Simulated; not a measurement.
# Ge2ThRu2, r2SCAN: a self-consistent calculation at fixed positions

Program: an electronic-structure code (development build), plane waves with its own PAW datasets. The cell is strained, with displaced atoms. It was generated, and needn't be a real material.

## Input

Lengths are in Å, energies in eV and positions fractional. Keys for the starting density, mixing and convergence are left out.

```yaml
crystal:
  lattice:
    - [0.095369, 4.123399, -0.013646]
    - [4.228334, 0.095369, -0.046261]
    - [2.215782, 2.125293, -4.912102]
  atoms:
    - { symbol: Ge, position: [0.365253, 0.422112, 0.227182] }
    - { symbol: Ge, position: [0.648754, 0.645007, 0.731347] }
    - { symbol: Th, position: [0.988082, 0.004818, 0.995424] }
    - { symbol: Ru, position: [0.785723, 0.283324, 0.482132] }
    - { symbol: Ru, position: [0.270372, 0.76333, 0.489233] }
kpoints:
  mp_grid: { grid: [5, 5, 4], shift: [0.5, 0.5, 0.5] }
magnetization:
  spin_polarized: false
scf:
  occupations: { method: fermi_dirac }
  lower_state_search: "off"
hamiltonian:
  pseudopotentials: { kind: paw }
  xc: r2scan
basis:
  ecutwfc: 500
```

## Result

- Free energy: -33634.7276 eV per cell, -6726.9455 eV per atom (its zero depends on the PAW datasets)
- Energy extrapolated to zero smearing: -33634.6898 eV per cell
- Valence electrons: 72
- k-points at the start of the run: 50
- Spin: not polarised

Electrons near each atom are the smooth valence density's integral over a sphere (radii in Å: Ge 1.40, Th 1.40, Ru 1.40). The spheres may overlap, only waves up to 11 Å⁻¹ are summed, and the values aren't ionic charges.

| Atom | Electrons |
|---|---|
| Ge 1 | 13.76 |
| Ge 2 | 13.73 |
| Th 3 | 8.56 |
| Ru 4 | 15.58 |
| Ru 5 | 15.52 |

Long-wave Fourier components of the smooth valence density, as the integral over the cell of the density times exp(-iG·r), in electrons:

| h k l | d, Å | Re | Im |
|---|---|---|---|
| 0 0 1 | 4.881 | -18.4 | -2.11 |
| 0 1 1 | 3.908 | -7.53 | 1.12 |
| 0 1 0 | 3.846 | -12.1 | 3.57 |
| 1 0 1 | 3.804 | -12.0 | -0.82 |
| 1 0 0 | 3.788 | -6.92 | 0.84 |
| 1 1 1 | 3.019 | 4.16 | 2.41 |
| 1 -1 0 | 2.885 | 3.07 | 4.05 |
| 0 1 2 | 2.606 | 15.7 | 0.72 |
| 1 1 2 | 2.591 | 19.9 | -2.11 |
| 1 0 2 | 2.561 | 13.0 | 2.63 |
| 0 1 -1 | 2.551 | 14.4 | -4.19 |
| 1 0 -1 | 2.546 | 14.7 | -1.91 |
| 1 1 0 | 2.545 | 17.5 | -4.97 |
| 1 -1 -1 | 2.495 | 15.1 | -1.86 |

This state isn't known to be the ground state.
